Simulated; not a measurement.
# Nd2Cu4, r2SCAN: a self-consistent calculation at fixed positions

Program: an electronic-structure code (development build), plane waves with its own PAW datasets. The cell is a known structure type with other elements put in, at an estimated volume. It was generated, and needn't be a real material.

## Input

Lengths are in Å, energies in eV and positions fractional. Keys for the starting density, mixing and convergence are left out.

```yaml
crystal:
  lattice:
    - [0.0, 3.731997, 3.731997]
    - [3.731997, 0.0, 3.731997]
    - [3.731997, 3.731997, 0.0]
  atoms:
    - { symbol: Nd, position: [0.0, 0.0, 0.0] }
    - { symbol: Nd, position: [0.25, 0.25, 0.25] }
    - { symbol: Cu, position: [0.625, 0.625, 0.625] }
    - { symbol: Cu, position: [0.125, 0.625, 0.625] }
    - { symbol: Cu, position: [0.625, 0.625, 0.125] }
    - { symbol: Cu, position: [0.625, 0.125, 0.625] }
kpoints:
  mp_grid: { grid: [4, 4, 4], shift: [0.0, 0.0, 0.0] }
magnetization:
  spin_polarized: false
scf:
  occupations: { method: fermi_dirac, width: 0.1341 }
  lower_state_search: standard
hamiltonian:
  pseudopotentials: { kind: paw }
  xc: r2scan
basis:
  ecutwfc: 500
```

## Result

- Free energy: -41210.9154 eV per cell, -6868.4859 eV per atom (its zero depends on the PAW datasets)
- Energy extrapolated to zero smearing: -41210.4317 eV per cell
- Valence electrons: 104
- k-points at the start of the run: 8
- Spin: not polarised

Electrons near each atom are the smooth valence density's integral over a sphere (radii in Å: Nd 1.40, Cu 1.40). The spheres may overlap, only waves up to 11 Å⁻¹ are summed, and the values aren't ionic charges.

| Atom | Electrons |
|---|---|
| Nd 1 | 11.69 |
| Nd 2 | 11.69 |
| Cu 3 | 18.53 |
| Cu 4 | 18.53 |
| Cu 5 | 18.53 |
| Cu 6 | 18.53 |

Long-wave Fourier components of the smooth valence density, as the integral over the cell of the density times exp(-iG·r), in electrons:

| h k l | d, Å | Re | Im |
|---|---|---|---|
| 0 0 1 | 4.309 | -14.1 | 14.1 |
| 0 1 0 | 4.309 | -14.1 | 14.1 |
| 1 0 0 | 4.309 | -14.1 | 14.1 |
| 1 1 1 | 4.309 | -14.1 | -14.1 |
| 1 2 1 | 2.639 | 10.8 | 0.00 |
| 2 1 1 | 2.639 | 10.8 | 0.00 |
| 0 1 -1 | 2.639 | 10.8 | 0.00 |
| 1 0 -1 | 2.639 | 10.8 | 0.00 |
| 1 1 2 | 2.639 | 10.8 | 0.00 |
| 1 -1 0 | 2.639 | 10.8 | 0.00 |
| 0 1 2 | 2.251 | 21.7 | 21.7 |
| 0 2 1 | 2.251 | 21.7 | 21.7 |
| 1 0 2 | 2.251 | 21.7 | 21.7 |
| 1 1 -1 | 2.251 | 21.7 | -21.7 |

This state isn't known to be the ground state. Spin polarisation was switched off, and a magnetic state may lie much lower.
